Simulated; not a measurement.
# La2Rb2O4, B3LYP: a self-consistent calculation at fixed positions

Program: an electronic-structure code (development build), plane waves with its own PAW datasets. The cell is strained, with displaced atoms. It was generated, and needn't be a real material.

## Input

Lengths are in Å, energies in eV and positions fractional. Keys for the starting density, mixing and convergence are left out.

```yaml
crystal:
  lattice:
    - [5.702712, 3.294242, -0.00284]
    - [-1.901775, 3.295751, 0.00255]
    - [-0.004284, -2.194481, 6.654804]
  atoms:
    - { symbol: La, position: [0.24993, 0.753958, 0.502049] }
    - { symbol: La, position: [0.774944, 0.257918, 0.533534] }
    - { symbol: Rb, position: [0.998839, 0.967301, 0.014346] }
    - { symbol: Rb, position: [0.494989, 0.491778, 0.997808] }
    - { symbol: O, position: [0.1328, 0.333946, 0.672199] }
    - { symbol: O, position: [0.589888, 0.822162, 0.658986] }
    - { symbol: O, position: [0.380551, 0.158721, 0.307141] }
    - { symbol: O, position: [0.900222, 0.710361, 0.357443] }
kpoints:
  mp_grid: { grid: [2, 3, 2], shift: [0, 0, 0] }
magnetization:
  spin_polarized: false
scf:
  occupations: { method: fermi_dirac }
hamiltonian:
  pseudopotentials: { kind: paw }
  xc: b3lyp
basis:
  ecutwfc: 420
```

## Result

The hybrid ran on the mesh above. Its free energy and density were then corrected to a 3×5×3 mesh, by adding the change that a BLYP run showed between the two meshes.

- Free energy: -21378.1516 eV per cell, -2672.2690 eV per atom (its zero depends on the PAW datasets)
- Valence electrons: 64
- k-points at the start of the run: 8
- Spin: not polarised

Electrons near each atom are the smooth valence density's integral over a sphere (radii in Å: La 1.40, Rb 1.40, O 0.95). The spheres may overlap, only waves up to 11 Å⁻¹ are summed, and the values aren't ionic charges.

| Atom | Electrons |
|---|---|
| La 1 | 8.29 |
| La 2 | 8.21 |
| Rb 3 | 7.47 |
| Rb 4 | 7.48 |
| O 5 | 5.70 |
| O 6 | 5.69 |
| O 7 | 5.61 |
| O 8 | 5.69 |

Long-wave Fourier components of the smooth valence density, as the integral over the cell of the density times exp(-iG·r), in electrons:

| h k l | d, Å | Re | Im |
|---|---|---|---|
| 0 0 1 | 6.656 | -14.1 | 1.30 |
| 1 0 0 | 6.497 | 0.64 | -2.15 |
| 1 0 -1 | 5.083 | -0.49 | 0.49 |
| 1 0 1 | 4.310 | -2.77 | -1.02 |
| 0 1 0 | 3.660 | 0.98 | 1.70 |
| 0 1 -1 | 3.657 | -1.20 | 1.23 |
| 0 0 2 | 3.328 | 8.68 | -3.32 |
| 1 1 -1 | 3.251 | 1.74 | 1.57 |
| 1 -1 0 | 3.251 | 4.72 | -0.47 |
| 2 0 0 | 3.249 | 3.77 | 1.97 |
| 1 0 -2 | 3.180 | 1.74 | 0.93 |
| 1 1 0 | 3.130 | 0.19 | 1.04 |
| 2 0 -1 | 3.128 | -0.37 | 0.51 |
| 1 -1 1 | 3.127 | -1.19 | -3.30 |

This state isn't known to be the ground state.
